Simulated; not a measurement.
# P2I4, PBE: a self-consistent calculation at fixed positions

Program: an electronic-structure code (development build), plane waves with its own PAW datasets. The cell is strained, with displaced atoms. It was generated, and needn't be a real material.

## Input

Lengths are in Å, energies in eV and positions fractional. Keys for the starting density, mixing and convergence are left out.

```yaml
crystal:
  lattice:
    - [4.549132, -0.007354, -0.072949]
    - [1.015514, 7.14137, -0.003864]
    - [1.96775, 0.929261, 6.743031]
  atoms:
    - { symbol: P, position: [0.61549, 0.13776, 0.933136] }
    - { symbol: P, position: [0.390759, 0.843, 0.04859] }
    - { symbol: I, position: [0.433911, 0.218307, 0.667447] }
    - { symbol: I, position: [0.543664, 0.763615, 0.352467] }
    - { symbol: I, position: [0.168368, 0.309755, 0.203279] }
    - { symbol: I, position: [0.851075, 0.6897, 0.806021] }
kpoints:
  mp_grid: { grid: [4, 3, 3], shift: [0.5, 0.0, 0.0] }
magnetization:
  spin_polarized: false
scf:
  occupations: { method: fermi_dirac }
  lower_state_search: "off"
hamiltonian:
  pseudopotentials: { kind: paw }
  xc: pbe
basis:
  ecutwfc: 420
```

## Result

- Free energy: -31562.4950 eV per cell, -5260.4158 eV per atom (its zero depends on the PAW datasets)
- Energy extrapolated to zero smearing: -31562.4944 eV per cell
- Valence electrons: 78
- k-points at the start of the run: 18
- Spin: not polarised

Electrons near each atom are the smooth valence density's integral over a sphere (radii in Å: P 1.39, I 1.40). The spheres may overlap, only waves up to 11 Å⁻¹ are summed, and the values aren't ionic charges.

| Atom | Electrons |
|---|---|
| P 1 | 4.53 |
| P 2 | 4.36 |
| I 3 | 15.23 |
| I 4 | 15.11 |
| I 5 | 15.03 |
| I 6 | 15.05 |

Long-wave Fourier components of the smooth valence density, as its integral over the cell times exp(-iG·r), in electrons:

| h k l | d, Å | Re | Im |
|---|---|---|---|
| 0 1 0 | 7.075 | -2.01 | 0.51 |
| 0 0 1 | 6.772 | 0.57 | 1.11 |
| 0 1 1 | 5.269 | -1.30 | 1.32 |
| 0 1 -1 | 4.586 | -1.85 | -2.29 |
| 1 0 0 | 4.369 | -14.7 | -2.47 |
| 1 0 1 | 4.164 | -0.79 | 1.38 |
| 1 1 1 | 3.910 | -25.3 | 0.19 |
| 1 1 0 | 3.895 | -34.7 | 0.00 |
| 1 -1 0 | 3.561 | 13.6 | -0.43 |
| 0 2 0 | 3.537 | -39.7 | -2.70 |
| 0 0 2 | 3.386 | -23.3 | 2.57 |
| 1 -1 1 | 3.336 | 33.0 | -2.60 |
| 0 2 1 | 3.330 | 26.1 | 0.67 |
| 1 0 -1 | 3.320 | 24.5 | 0.15 |

This state isn't known to be the ground state.
